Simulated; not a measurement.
# Ge8Li7, a composed functional: a self-consistent calculation at fixed positions

Program: an electronic-structure code (development build), plane waves with its own PAW datasets. The cell is a crystal's, with a point defect. It was generated, and needn't be a real material.

## Input

Lengths are in Å, energies in eV and positions fractional. Keys for the starting density, mixing and convergence are left out.

```yaml
crystal:
  lattice:
    - [-0.041355, 0.105277, 5.539672]
    - [4.865699, -5.23124, 2.646071]
    - [4.519263, 4.843448, -2.715883]
  atoms:
    - { symbol: Ge, position: [0.552639, 0.156924, 0.061662] }
    - { symbol: Ge, position: [0.218513, 0.444973, 0.156225] }
    - { symbol: Ge, position: [0.162567, 0.340581, 0.445978] }
    - { symbol: Ge, position: [0.982798, 0.058905, 0.335445] }
    - { symbol: Ge, position: [0.449714, 0.839476, 0.939536] }
    - { symbol: Ge, position: [0.793204, 0.550032, 0.842176] }
    - { symbol: Ge, position: [0.834503, 0.656739, 0.551694] }
    - { symbol: Ge, position: [0.991372, 0.952054, 0.655962] }
    - { symbol: Li, position: [0.961421, 0.192333, 0.960599] }
    - { symbol: Li, position: [0.648759, 0.54829, 0.19621] }
    - { symbol: Li, position: [0.69141, 0.297777, 0.54012] }
    - { symbol: Li, position: [0.036664, 0.799848, 0.050749] }
    - { symbol: Li, position: [0.344239, 0.459506, 0.802586] }
    - { symbol: Li, position: [0.300368, 0.693768, 0.454778] }
    - { symbol: Li, position: [0.495123, 0.044407, 0.695871] }
kpoints:
  mp_grid: { grid: [4, 3, 3], shift: [0.5, 0.5, 0.5] }
magnetization:
  spin_polarized: false
scf:
  occupations: { method: fermi_dirac }
  lower_state_search: "off"
hamiltonian:
  pseudopotentials: { kind: paw }
  xc: { exchange: { slater: 0.63, rpbe: 0.37 }, correlation: lyp }
basis:
  ecutwfc: 420
```

## Result

- Free energy: -35210.7471 eV per cell, -2347.3831 eV per atom (its zero depends on the PAW datasets)
- Energy extrapolated to zero smearing: -35210.6905 eV per cell
- Valence electrons: 133
- k-points at the start of the run: 18
- Spin: not polarised

Electrons near each atom are the smooth valence density's integral over a sphere (radii in Å: Ge 1.40, Li 1.40). The spheres may overlap, only waves up to 11 Å⁻¹ are summed, and the values aren't ionic charges.

| Atom | Electrons |
|---|---|
| Ge 1 | 13.03 |
| Ge 2 | 13.10 |
| Ge 3 | 13.02 |
| Ge 4 | 13.05 |
| Ge 5 | 12.95 |
| Ge 6 | 13.09 |
| Ge 7 | 13.01 |
| Ge 8 | 13.03 |
| Li 9 | 2.78 |
| Li 10 | 2.77 |
| Li 11 | 2.81 |
| Li 12 | 2.77 |
| Li 13 | 2.77 |
| Li 14 | 2.74 |
| Li 15 | 2.77 |

Long-wave Fourier components of the smooth valence density, as its integral over the cell times exp(-iG·r), in electrons:

| h k l | d, Å | Re | Im |
|---|---|---|---|
| 0 1 0 | 7.170 | -2.62 | -1.80 |
| 0 0 1 | 6.627 | 0.79 | 1.61 |
| 0 1 -1 | 5.075 | 23.6 | -1.22 |
| 1 0 0 | 4.935 | 16.8 | 1.87 |
| 1 0 -1 | 4.793 | -15.8 | 0.76 |
| 1 1 -1 | 4.790 | -18.7 | 2.45 |
| 1 1 0 | 4.739 | -13.1 | 1.78 |
| 0 1 1 | 4.681 | -21.9 | 2.23 |
| 1 -1 0 | 3.615 | 12.9 | 2.04 |
| 0 2 0 | 3.585 | 14.8 | -2.54 |
| 1 -1 -1 | 3.484 | -51.0 | 1.82 |
| 1 2 -1 | 3.480 | 6.61 | 0.69 |
| 1 0 1 | 3.447 | -50.0 | -2.67 |
| 1 2 0 | 3.392 | 53.3 | 1.40 |

This state isn't known to be the ground state.
